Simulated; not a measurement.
# HgAs2O6, a composed functional: a self-consistent calculation at fixed positions

Program: an electronic-structure code (development build), plane waves with its own PAW datasets. The cell is strained, with displaced atoms. It was generated, and needn't be a real material.

## Input

Lengths are in Å, energies in eV and positions fractional. Keys for the starting density, mixing and convergence are left out.

```yaml
crystal:
  lattice:
    - [4.848177, -0.029957, -0.041198]
    - [-2.450032, 4.321702, 0.039632]
    - [-0.042345, 0.022589, 4.930604]
  atoms:
    - { symbol: Hg, position: [0.001866, 0.011796, 0.007943] }
    - { symbol: As, position: [0.328087, 0.668523, 0.525998] }
    - { symbol: As, position: [0.597973, 0.307308, 0.479447] }
    - { symbol: O, position: [0.394589, 0.985263, 0.307461] }
    - { symbol: O, position: [0.981699, 0.378327, 0.284572] }
    - { symbol: O, position: [0.632929, 0.637253, 0.299085] }
    - { symbol: O, position: [0.969495, 0.634822, 0.684363] }
    - { symbol: O, position: [0.630817, 0.030843, 0.698371] }
    - { symbol: O, position: [0.387955, 0.376795, 0.721289] }
kpoints:
  mp_grid: { grid: [4, 4, 4], shift: [0.5, 0.5, 0.5] }
magnetization:
  spin_polarized: false
scf:
  occupations: { method: fermi_dirac, width: 0.088 }
  lower_state_search: "off"
hamiltonian:
  pseudopotentials: { kind: paw }
  xc: { exchange: r2scan, correlation: pbe }
basis:
  ecutwfc: 500
```

## Result

- Free energy: -26958.8770 eV per cell, -2995.4308 eV per atom (its zero depends on the PAW datasets)
- Energy extrapolated to zero smearing: -26958.8770 eV per cell
- Valence electrons: 86
- k-points at the start of the run: 32
- Spin: not polarised

Electrons near each atom are the smooth valence density's integral over a sphere (radii in Å: Hg 1.40, As 1.40, O 0.95). The spheres may overlap, only waves up to 11 Å⁻¹ are summed, and the values aren't ionic charges.

| Atom | Electrons |
|---|---|
| Hg 1 | 18.35 |
| As 2 | 15.75 |
| As 3 | 16.80 |
| O 4 | 6.02 |
| O 5 | 5.71 |
| O 6 | 5.81 |
| O 7 | 5.75 |
| O 8 | 5.84 |
| O 9 | 5.88 |

Long-wave Fourier components of the smooth valence density, as the integral over the cell of the density times exp(-iG·r), in electrons:

| h k l | d, Å | Re | Im |
|---|---|---|---|
| 0 0 1 | 4.930 | -17.5 | -0.51 |
| 0 1 0 | 4.306 | 1.58 | -1.78 |
| 1 -1 0 | 4.246 | 1.10 | -1.80 |
| 1 0 0 | 4.203 | -4.23 | -0.94 |
| 0 1 1 | 3.258 | 20.8 | -2.29 |
| 1 -1 -1 | 3.248 | 23.9 | 2.69 |
| 0 1 -1 | 3.229 | 23.2 | -0.46 |
| 1 0 -1 | 3.215 | 24.9 | 2.56 |
| 1 -1 1 | 3.187 | 22.3 | 3.56 |
| 1 0 1 | 3.182 | 29.1 | 1.01 |
| 1 -2 0 | 2.483 | 14.8 | 2.40 |
| 0 0 2 | 2.465 | 8.09 | -1.72 |
| 1 1 0 | 2.457 | 15.4 | 4.11 |
| 2 -1 0 | 2.424 | 16.6 | 5.27 |

This state isn't known to be the ground state.
